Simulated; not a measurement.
# Cr9Sr5, r2SCAN: a self-consistent calculation at fixed positions

Program: an electronic-structure code (development build), plane waves with its own PAW datasets. The cell is a known structure type with other elements put in, at an estimated volume. It was generated, and needn't be a real material.

## Input

Lengths are in Å, energies in eV and positions fractional. Keys for the starting density, mixing and convergence are left out.

```yaml
crystal:
  lattice:
    - [5.708186, 0.0, 0.0]
    - [-2.854093, 4.943439, 0.0]
    - [-2.854093, 1.647813, 11.55355]
  atoms:
    - { symbol: Cr, position: [0.124, 0.876, 0.372] }
    - { symbol: Cr, position: [0.876, 0.124, 0.628] }
    - { symbol: Cr, position: [0.0, 0.0, 0.0] }
    - { symbol: Cr, position: [0.237, 0.763, 0.1974] }
    - { symbol: Cr, position: [0.237, 0.2766, 0.1974] }
    - { symbol: Cr, position: [0.7234, 0.763, 0.1974] }
    - { symbol: Cr, position: [0.763, 0.237, 0.8026] }
    - { symbol: Cr, position: [0.2766, 0.237, 0.8026] }
    - { symbol: Cr, position: [0.763, 0.7234, 0.8026] }
    - { symbol: Sr, position: [0.3169, 0.6831, 0.9507] }
    - { symbol: Sr, position: [0.6831, 0.3169, 0.0493] }
    - { symbol: Sr, position: [0.5, 0.5, 0.5] }
    - { symbol: Sr, position: [0.2165, 0.7835, 0.6495] }
    - { symbol: Sr, position: [0.7835, 0.2165, 0.3505] }
kpoints:
  mp_grid: { grid: [4, 4, 2], shift: [0.5, 0.5, 0.5] }
magnetization:
  spin_polarized: false
scf:
  occupations: { method: cold, width: 0.2421 }
  lower_state_search: "off"
hamiltonian:
  pseudopotentials: { kind: paw }
  xc: r2scan
basis:
  ecutwfc: 500
```

## Result

- Free energy: -48198.2201 eV per cell, -3442.7300 eV per atom (its zero depends on the PAW datasets)
- Energy extrapolated to zero smearing: -48198.2518 eV per cell
- Valence electrons: 176
- k-points at the start of the run: 10
- Spin: not polarised

Electrons near each atom are the smooth valence density's integral over a sphere (radii in Å: Cr 1.40, Sr 1.40). The spheres may overlap, only waves up to 11 Å⁻¹ are summed, and the values aren't ionic charges.

| Atom | Electrons |
|---|---|
| Cr 1 | 13.09 |
| Cr 2 | 13.09 |
| Cr 3 | 13.07 |
| Cr 4 | 13.08 |
| Cr 5 | 13.08 |
| Cr 6 | 13.08 |
| Cr 7 | 13.08 |
| Cr 8 | 13.08 |
| Cr 9 | 13.08 |
| Sr 10 | 8.16 |
| Sr 11 | 8.16 |
| Sr 12 | 8.02 |
| Sr 13 | 8.12 |
| Sr 14 | 8.12 |

Long-wave Fourier components of the smooth valence density, as its integral over the cell times exp(-iG·r), in electrons:

| h k l | d, Å | Re | Im |
|---|---|---|---|
| 0 0 1 | 11.554 | 18.7 | 0.00 |
| 0 0 2 | 5.777 | -31.8 | 0.00 |
| 1 0 0 | 4.894 | 18.7 | 0.00 |
| 1 -1 -1 | 4.894 | 18.7 | 0.00 |
| 0 1 0 | 4.894 | 18.7 | 0.00 |
| 1 0 -1 | 4.754 | 19.4 | 0.00 |
| 1 -1 0 | 4.754 | 19.4 | 0.00 |
| 0 1 1 | 4.754 | 19.4 | 0.00 |
| 1 0 1 | 4.294 | -19.2 | 0.00 |
| 1 -1 -2 | 4.294 | -19.2 | 0.00 |
| 0 1 -1 | 4.294 | -19.2 | 0.00 |
| 1 0 -2 | 4.025 | 2.52 | 0.00 |
| 1 -1 1 | 4.025 | 2.51 | 0.00 |
| 0 1 2 | 4.025 | 2.52 | 0.00 |

This state isn't known to be the ground state.
